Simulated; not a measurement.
# RhTe2, r2SCAN: a self-consistent calculation at fixed positions

Program: an electronic-structure code (development build), plane waves with its own PAW datasets. The cell is a known structure type with other elements put in, at an estimated volume. It was generated, and needn't be a real material.

## Input

Lengths are in Å, energies in eV and positions fractional. Keys for the starting density, mixing and convergence are left out.

```yaml
crystal:
  lattice:
    - [3.998716, 0.0, 0.0]
    - [-1.999358, 3.462993, 0.0]
    - [0.0, 0.0, 5.080873]
  atoms:
    - { symbol: Rh, position: [0.0, 0.0, 0.0] }
    - { symbol: Te, position: [0.3333, 0.6667, 0.26628] }
    - { symbol: Te, position: [0.6667, 0.3333, 0.73372] }
kpoints:
  mp_grid: { grid: [5, 5, 4], shift: [0.0, 0.0, 0.5] }
magnetization:
  spin_polarized: false
scf:
  occupations: { method: fermi_dirac }
  lower_state_search: "off"
hamiltonian:
  pseudopotentials: { kind: paw }
  xc: r2scan
basis:
  ecutwfc: 500
```

## Result

- Free energy: -20406.1547 eV per cell, -6802.0516 eV per atom (its zero depends on the PAW datasets)
- Energy extrapolated to zero smearing: -20406.1326 eV per cell
- Valence electrons: 49
- k-points at the start of the run: 30
- Spin: not polarised

Electrons near each atom are the smooth valence density's integral over a sphere (radii in Å: Rh 1.40, Te 1.40). The spheres may overlap, only waves up to 11 Å⁻¹ are summed, and the values aren't ionic charges.

| Atom | Electrons |
|---|---|
| Rh 1 | 16.39 |
| Te 2 | 14.11 |
| Te 3 | 14.11 |

Long-wave Fourier components of the smooth valence density, as its integral over the cell times exp(-iG·r), in electrons:

| h k l | d, Å | Re | Im |
|---|---|---|---|
| 0 0 1 | 5.081 | 11.7 | 0.00 |
| 0 1 0 | 3.463 | 1.50 | 0.00 |
| 1 0 0 | 3.463 | 1.50 | 0.00 |
| 1 -1 0 | 3.463 | 1.49 | 0.00 |
| 0 1 1 | 2.861 | 26.6 | 0.00 |
| 0 1 -1 | 2.861 | -4.24 | 0.00 |
| 1 0 1 | 2.861 | -4.24 | 0.00 |
| 1 0 -1 | 2.861 | 26.6 | 0.00 |
| 1 -1 1 | 2.861 | 26.6 | 0.00 |
| 1 -1 -1 | 2.861 | -4.24 | 0.00 |
| 0 0 2 | 2.540 | -6.48 | 0.00 |
| 0 1 2 | 2.048 | 10.7 | 0.00 |
| 0 1 -2 | 2.048 | 15.1 | 0.00 |
| 1 0 2 | 2.048 | 15.1 | 0.00 |

This state isn't known to be the ground state.
